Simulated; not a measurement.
# Mn2Os4Cs4, a composed functional: a self-consistent calculation at fixed positions

Program: an electronic-structure code (development build), plane waves with its own PAW datasets. The cell is a known structure type with other elements put in, at an estimated volume. It was generated, and needn't be a real material.

## Input

Lengths are in Å, energies in eV and positions fractional. Keys for the starting density, mixing and convergence are left out.

```yaml
crystal:
  lattice:
    - [0.0, 0.0, 6.263408]
    - [7.41082, 0.0, 0.0]
    - [3.70541, 6.72872, -3.131704]
  atoms:
    - { symbol: Mn, position: [0.25, 0.0, 0.0] }
    - { symbol: Mn, position: [0.75, 0.0, 0.0] }
    - { symbol: Os, position: [0.9047, 0.2732, 0.8094] }
    - { symbol: Os, position: [0.0953, 0.7268, 0.1906] }
    - { symbol: Os, position: [0.5953, 0.0826, 0.1906] }
    - { symbol: Os, position: [0.4047, 0.9174, 0.8094] }
    - { symbol: Cs, position: [0.1504, 0.1924, 0.3008] }
    - { symbol: Cs, position: [0.8496, 0.8076, 0.6992] }
    - { symbol: Cs, position: [0.3496, 0.4932, 0.6992] }
    - { symbol: Cs, position: [0.6504, 0.5068, 0.3008] }
kpoints:
  mp_grid: { grid: [3, 3, 3], shift: [0.0, 0.0, 0.0] }
magnetization:
  spin_polarized: false
scf:
  occupations: { method: fermi_dirac }
  lower_state_search: "off"
hamiltonian:
  pseudopotentials: { kind: paw }
  xc: { exchange: r2scan, correlation: pbe }
basis:
  ecutwfc: 500
```

## Result

- Free energy: -76112.4523 eV per cell, -7611.2452 eV per atom (its zero depends on the PAW datasets)
- Energy extrapolated to zero smearing: -76112.2813 eV per cell
- Valence electrons: 130
- k-points at the start of the run: 8
- Spin: not polarised

Electrons near each atom are the smooth valence density's integral over a sphere (radii in Å: Mn 1.40, Os 1.40, Cs 1.40). The spheres may overlap, only waves up to 11 Å⁻¹ are summed, and the values aren't ionic charges.

| Atom | Electrons |
|---|---|
| Mn 1 | 14.80 |
| Mn 2 | 14.80 |
| Os 3 | 14.72 |
| Os 4 | 14.72 |
| Os 5 | 14.72 |
| Os 6 | 14.72 |
| Cs 7 | 6.71 |
| Cs 8 | 6.71 |
| Cs 9 | 6.71 |
| Cs 10 | 6.71 |

Long-wave Fourier components of the smooth valence density, as its integral over the cell times exp(-iG·r), in electrons:

| h k l | d, Å | Re | Im |
|---|---|---|---|
| 0 0 1 | 6.729 | 39.9 | 0.00 |
| 0 1 0 | 6.492 | 39.2 | 0.00 |
| 0 1 1 | 6.492 | 39.2 | 0.00 |
| 1 1 1 | 3.899 | 23.6 | 0.00 |
| 1 1 -1 | 3.899 | -23.6 | 0.00 |
| 1 -1 0 | 3.899 | -23.6 | 0.00 |
| 1 -1 -2 | 3.899 | 23.6 | 0.00 |
| 0 1 2 | 3.837 | 28.0 | 0.00 |
| 0 1 -1 | 3.837 | 28.0 | 0.00 |
| 0 2 1 | 3.705 | -10.1 | 0.00 |
| 0 0 2 | 3.364 | -19.1 | 0.00 |
| 0 2 0 | 3.246 | 14.0 | 0.00 |
| 0 2 2 | 3.246 | 14.0 | 0.00 |
| 2 0 -1 | 3.132 | 30.1 | 0.00 |

This state isn't known to be the ground state.
